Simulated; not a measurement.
# KRh2Ga2, PBE: a self-consistent calculation at fixed positions

Program: an electronic-structure code (development build), plane waves with its own PAW datasets. The cell is a known structure type with other elements put in, at an estimated volume. It was generated, and needn't be a real material.

## Input

Lengths are in Å, energies in eV and positions fractional. Keys for the starting density, mixing and convergence are left out.

```yaml
crystal:
  lattice:
    - [0.0, 3.893197, 0.0]
    - [3.893197, 0.0, 0.0]
    - [1.946599, 1.946599, -6.508376]
  atoms:
    - { symbol: K, position: [0.0, 0.0, 0.0] }
    - { symbol: Rh, position: [0.75, 0.25, 0.5] }
    - { symbol: Rh, position: [0.25, 0.75, 0.5] }
    - { symbol: Ga, position: [0.36, 0.36, 0.28] }
    - { symbol: Ga, position: [0.64, 0.64, 0.72] }
kpoints:
  mp_grid: { grid: [5, 5, 3], shift: [0.5, 0.5, 0.0] }
magnetization:
  spin_polarized: false
scf:
  occupations: { method: cold, width: 0.0996 }
  lower_state_search: "off"
hamiltonian:
  pseudopotentials: { kind: paw }
  xc: pbe
basis:
  ecutwfc: 420
```

## Result

- Free energy: -21910.2360 eV per cell, -4382.0472 eV per atom (its zero depends on the PAW datasets)
- Energy extrapolated to zero smearing: -21910.2331 eV per cell
- Valence electrons: 69
- k-points at the start of the run: 24
- Spin: not polarised

Electrons near each atom are the smooth valence density's integral over a sphere (radii in Å: K 1.40, Rh 1.40, Ga 1.40). The spheres may overlap, only waves up to 11 Å⁻¹ are summed, and the values aren't ionic charges.

| Atom | Electrons |
|---|---|
| K 1 | 7.90 |
| Rh 2 | 16.48 |
| Rh 3 | 16.48 |
| Ga 4 | 12.42 |
| Ga 5 | 12.42 |

Long-wave Fourier components of the smooth valence density, as its integral over the cell times exp(-iG·r), in electrons:

| h k l | d, Å | Re | Im |
|---|---|---|---|
| 0 0 1 | 6.508 | -27.4 | 0.00 |
| 0 1 1 | 3.730 | -6.88 | 0.00 |
| 1 0 1 | 3.730 | -6.88 | 0.00 |
| 0 1 0 | 3.730 | -6.88 | 0.00 |
| 1 0 0 | 3.730 | -6.88 | 0.00 |
| 0 0 2 | 3.254 | 10.6 | 0.00 |
| 0 1 2 | 2.898 | 20.4 | 0.00 |
| 0 1 -1 | 2.898 | 20.4 | 0.00 |
| 1 0 2 | 2.898 | 20.4 | 0.00 |
| 1 0 -1 | 2.898 | 20.4 | 0.00 |
| 1 1 1 | 2.753 | 2.15 | 0.00 |
| 1 -1 0 | 2.753 | 2.15 | 0.00 |
| 1 1 0 | 2.535 | 19.4 | 0.00 |
| 1 1 2 | 2.535 | 19.4 | 0.00 |

This state isn't known to be the ground state.
